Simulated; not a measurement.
# GdCeMo2C3, PBE: a self-consistent calculation at fixed positions

Program: an electronic-structure code (development build), plane waves with its own PAW datasets. The cell is a crystal's, with a point defect. It was generated, and needn't be a real material.

## Input

Lengths are in Å, energies in eV and positions fractional. Keys for the starting density, mixing and convergence are left out.

```yaml
crystal:
  lattice:
    - [0.059759, 3.370474, -0.026751]
    - [5.864643, -1.579602, 0.09112]
    - [2.174308, 0.082386, -5.207546]
  atoms:
    - { symbol: Gd, position: [0.387515, 0.769133, 0.824787] }
    - { symbol: Ce, position: [0.603007, 0.216477, 0.175492] }
    - { symbol: Mo, position: [0.174162, 0.313306, 0.673345] }
    - { symbol: Mo, position: [0.837357, 0.678079, 0.31226] }
    - { symbol: C, position: [0.250039, 0.497998, 0.265288] }
    - { symbol: C, position: [0.756322, 0.505184, 0.729186] }
    - { symbol: C, position: [0.006426, 0.991489, 0.005857] }
kpoints:
  mp_grid: { grid: [6, 4, 4], shift: [0.5, 0.5, 0.5] }
magnetization:
  spin_polarized: false
scf:
  occupations: { method: fermi_dirac }
  lower_state_search: "off"
hamiltonian:
  pseudopotentials: { kind: paw }
  xc: pbe
basis:
  ecutwfc: 420
```

## Result

- Free energy: -26567.4632 eV per cell, -3795.3519 eV per atom (its zero depends on the PAW datasets)
- Energy extrapolated to zero smearing: -26567.0420 eV per cell
- Valence electrons: 70
- k-points at the start of the run: 48
- Spin: not polarised

Electrons near each atom are the smooth valence density's integral over a sphere (radii in Å: Gd 1.40, Ce 1.40, Mo 1.40, C 1.06). The spheres may overlap, only waves up to 11 Å⁻¹ are summed, and the values aren't ionic charges.

| Atom | Electrons |
|---|---|
| Gd 1 | 16.06 |
| Ce 2 | 9.53 |
| Mo 3 | 12.99 |
| Mo 4 | 13.17 |
| C 5 | 4.01 |
| C 6 | 3.91 |
| C 7 | 3.90 |

Long-wave Fourier components of the smooth valence density, as its integral over the cell times exp(-iG·r), in electrons:

| h k l | d, Å | Re | Im |
|---|---|---|---|
| 0 1 0 | 5.468 | -9.35 | 6.24 |
| 0 0 1 | 5.235 | 3.74 | 4.93 |
| 0 1 1 | 4.773 | 7.53 | 4.50 |
| 1 0 0 | 3.244 | -1.74 | -4.57 |
| 0 1 -1 | 3.228 | 7.99 | 2.92 |
| 1 -1 0 | 3.195 | 0.35 | 3.33 |
| 1 0 1 | 2.928 | 9.58 | -5.83 |
| 0 2 1 | 2.909 | -13.9 | -5.48 |
| 1 -1 -1 | 2.848 | 8.39 | 4.91 |
| 0 1 2 | 2.803 | -11.8 | -3.87 |
| 0 2 0 | 2.734 | -15.5 | 0.40 |
| 1 -1 1 | 2.621 | -18.8 | -1.93 |
| 0 0 2 | 2.618 | -17.8 | 3.61 |
| 1 0 -1 | 2.613 | -18.7 | 2.96 |

This state isn't known to be the ground state.
